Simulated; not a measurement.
# S8Ba4Co4, PBE: a self-consistent calculation at fixed positions

Program: an electronic-structure code (development build), plane waves with its own PAW datasets. The cell is a slab in vacuum. It was generated, and needn't be a real material.

## Input

Lengths are in Å, energies in eV and positions fractional. Keys for the starting density, mixing and convergence are left out.

```yaml
crystal:
  lattice:
    - [8.854409, 0.0, 0.0]
    - [0.038609, 4.422764, 0.0]
    - [0.0, 0.0, 23.63310204]
  atoms:
    - { symbol: S, position: [0.506476, 0.756207, 0.36129275] }
    - { symbol: S, position: [0.49474, 0.758886, 0.54655015] }
    - { symbol: S, position: [0.497398, 0.255166, 0.45517906] }
    - { symbol: S, position: [0.502606, 0.250911, 0.63658878] }
    - { symbol: S, position: [0.152778, 0.238843, 0.36205796] }
    - { symbol: S, position: [0.152187, 0.257575, 0.55096092] }
    - { symbol: S, position: [0.842092, 0.756564, 0.45405037] }
    - { symbol: S, position: [0.848605, 0.758357, 0.64033499] }
    - { symbol: Ba, position: [0.796332, 0.255168, 0.35966502] }
    - { symbol: Ba, position: [0.7998, 0.252756, 0.54770213] }
    - { symbol: Ba, position: [0.192776, 0.742975, 0.45496197] }
    - { symbol: Ba, position: [0.198634, 0.763998, 0.63718515] }
    - { symbol: Co, position: [0.412011, 0.240981, 0.3613543] }
    - { symbol: Co, position: [0.412479, 0.248596, 0.54907867] }
    - { symbol: Co, position: [0.584003, 0.752514, 0.45386739] }
    - { symbol: Co, position: [0.584878, 0.764447, 0.63997068] }
kpoints:
  mp_grid: { grid: [2, 4, 1], shift: [0.5, 0.0, 0.0] }
magnetization:
  spin_polarized: false
scf:
  occupations: { method: fermi_dirac }
  lower_state_search: "off"
hamiltonian:
  pseudopotentials: { kind: paw }
  xc: pbe
efield:
  axis: 3
  dipole_correction: true
basis:
  ecutwfc: 420
```

## Result

- Free energy: -51534.4543 eV per cell, -3220.9034 eV per atom (its zero depends on the PAW datasets)
- Energy extrapolated to zero smearing: -51534.2260 eV per cell
- Valence electrons: 156
- k-points at the start of the run: 4
- Spin: not polarised

Electrons near each atom are the smooth valence density's integral over a sphere (radii in Å: S 1.32, Ba 1.40, Co 1.39). The spheres may overlap, only waves up to 11 Å⁻¹ are summed, and the values aren't ionic charges.

| Atom | Electrons |
|---|---|
| S 1 | 5.34 |
| S 2 | 5.44 |
| S 3 | 5.42 |
| S 4 | 5.39 |
| S 5 | 5.27 |
| S 6 | 5.39 |
| S 7 | 5.38 |
| S 8 | 5.25 |
| Ba 9 | 7.35 |
| Ba 10 | 7.40 |
| Ba 11 | 7.39 |
| Ba 12 | 7.37 |
| Co 13 | 16.56 |
| Co 14 | 16.95 |
| Co 15 | 16.88 |
| Co 16 | 16.58 |

Long-wave Fourier components of the smooth valence density, as its integral over the cell times exp(-iG·r), in electrons:

| h k l | d, Å | Re | Im |
|---|---|---|---|
| 0 0 1 | 23.633 | -123 | 0.67 |
| 0 0 2 | 11.817 | 48.9 | -1.17 |
| 1 0 0 | 8.854 | -54.4 | -0.25 |
| 1 0 1 | 8.291 | 38.4 | 0.35 |
| 1 0 -1 | 8.291 | 48.0 | 0.52 |
| 0 0 3 | 7.878 | 16.6 | 1.29 |
| 1 0 2 | 7.086 | -13.4 | -0.49 |
| 1 0 -2 | 7.086 | -21.3 | -0.78 |
| 0 0 4 | 5.908 | -37.0 | -0.95 |
| 1 0 3 | 5.885 | -2.30 | 0.08 |
| 1 0 -3 | 5.885 | -10.2 | 0.40 |
| 1 0 4 | 4.915 | -0.40 | 0.89 |
| 1 0 -4 | 4.915 | 28.8 | 0.68 |
| 0 0 5 | 4.727 | 15.3 | 0.25 |

This state isn't known to be the ground state.
